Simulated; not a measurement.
# Li4Mn2Si2O8, r2SCAN: a self-consistent calculation at fixed positions

Program: an electronic-structure code (development build), plane waves with its own PAW datasets. The cell is a slab in vacuum. It was generated, and needn't be a real material.

## Input

Lengths are in Å, energies in eV and positions fractional. Keys for the starting density, mixing and convergence are left out.

```yaml
crystal:
  lattice:
    - [6.266739, 0.0, 0.0]
    - [-0.096134, 5.296125, 0.0]
    - [0.0, 0.0, 20.31143044]
  atoms:
    - { symbol: Li, position: [0.730347, 0.811235, 0.54389266] }
    - { symbol: Li, position: [0.734337, 0.166814, 0.42516987] }
    - { symbol: Li, position: [0.223805, 0.828121, 0.54934458] }
    - { symbol: Li, position: [0.256374, 0.163286, 0.42651565] }
    - { symbol: Mn, position: [0.493377, 0.319457, 0.55020376] }
    - { symbol: Mn, position: [0.994324, 0.684082, 0.42605081] }
    - { symbol: Si, position: [0.987738, 0.319332, 0.54903469] }
    - { symbol: Si, position: [0.484002, 0.695373, 0.41848357] }
    - { symbol: O, position: [0.505122, 0.677573, 0.58151643] }
    - { symbol: O, position: [0.020355, 0.288565, 0.4648924] }
    - { symbol: O, position: [0.499336, 0.408044, 0.44351125] }
    - { symbol: O, position: [0.969708, 0.62781, 0.56829183] }
    - { symbol: O, position: [0.764983, 0.16346, 0.57377161] }
    - { symbol: O, position: [0.708156, 0.798612, 0.44451667] }
    - { symbol: O, position: [0.177799, 0.160299, 0.57433831] }
    - { symbol: O, position: [0.278854, 0.802274, 0.44349122] }
kpoints:
  mp_grid: { grid: [3, 4, 1], shift: [0.5, 0.0, 0.0] }
magnetization:
  spin_polarized: false
scf:
  occupations: { method: fermi_dirac, width: 0.0994 }
  lower_state_search: "off"
hamiltonian:
  pseudopotentials: { kind: paw }
  xc: r2scan
efield:
  axis: 3
  dipole_correction: true
basis:
  ecutwfc: 500
```

## Result

- Free energy: -14457.6091 eV per cell, -903.6006 eV per atom (its zero depends on the PAW datasets)
- Energy extrapolated to zero smearing: -14457.4533 eV per cell
- Valence electrons: 98
- k-points at the start of the run: 7
- Spin: not polarised

Electrons near each atom are the smooth valence density's integral over a sphere (radii in Å: Li 1.40, Mn 1.40, Si 1.40, O 0.95). The spheres may overlap, only waves up to 11 Å⁻¹ are summed, and the values aren't ionic charges.

| Atom | Electrons |
|---|---|
| Li 1 | 4.22 |
| Li 2 | 3.11 |
| Li 3 | 3.55 |
| Li 4 | 3.59 |
| Mn 5 | 14.22 |
| Mn 6 | 14.41 |
| Si 7 | 6.74 |
| Si 8 | 7.03 |
| O 9 | 5.51 |
| O 10 | 5.78 |
| O 11 | 5.84 |
| O 12 | 5.76 |
| O 13 | 5.76 |
| O 14 | 5.89 |
| O 15 | 5.85 |
| O 16 | 5.97 |

Long-wave Fourier components of the smooth valence density, as its integral over the cell times exp(-iG·r), in electrons:

| h k l | d, Å | Re | Im |
|---|---|---|---|
| 0 0 1 | 20.311 | -89.2 | -0.27 |
| 0 0 2 | 10.156 | 65.5 | 0.22 |
| 0 0 3 | 6.771 | -33.2 | 0.04 |
| 1 0 0 | 6.266 | 0.29 | 0.83 |
| 1 0 1 | 5.987 | -0.82 | -5.86 |
| 1 0 -1 | 5.987 | 0.67 | 4.43 |
| 1 0 2 | 5.332 | 0.76 | 9.78 |
| 1 0 -2 | 5.332 | -1.88 | -9.01 |
| 0 1 0 | 5.296 | -11.3 | 2.51 |
| 0 1 1 | 5.125 | 19.4 | -0.58 |
| 0 1 -1 | 5.125 | 1.27 | -2.28 |
| 0 0 4 | 5.078 | 0.13 | -0.10 |
| 0 1 2 | 4.696 | -23.7 | -2.68 |
| 0 1 -2 | 4.696 | 8.13 | 0.03 |

This state isn't known to be the ground state.
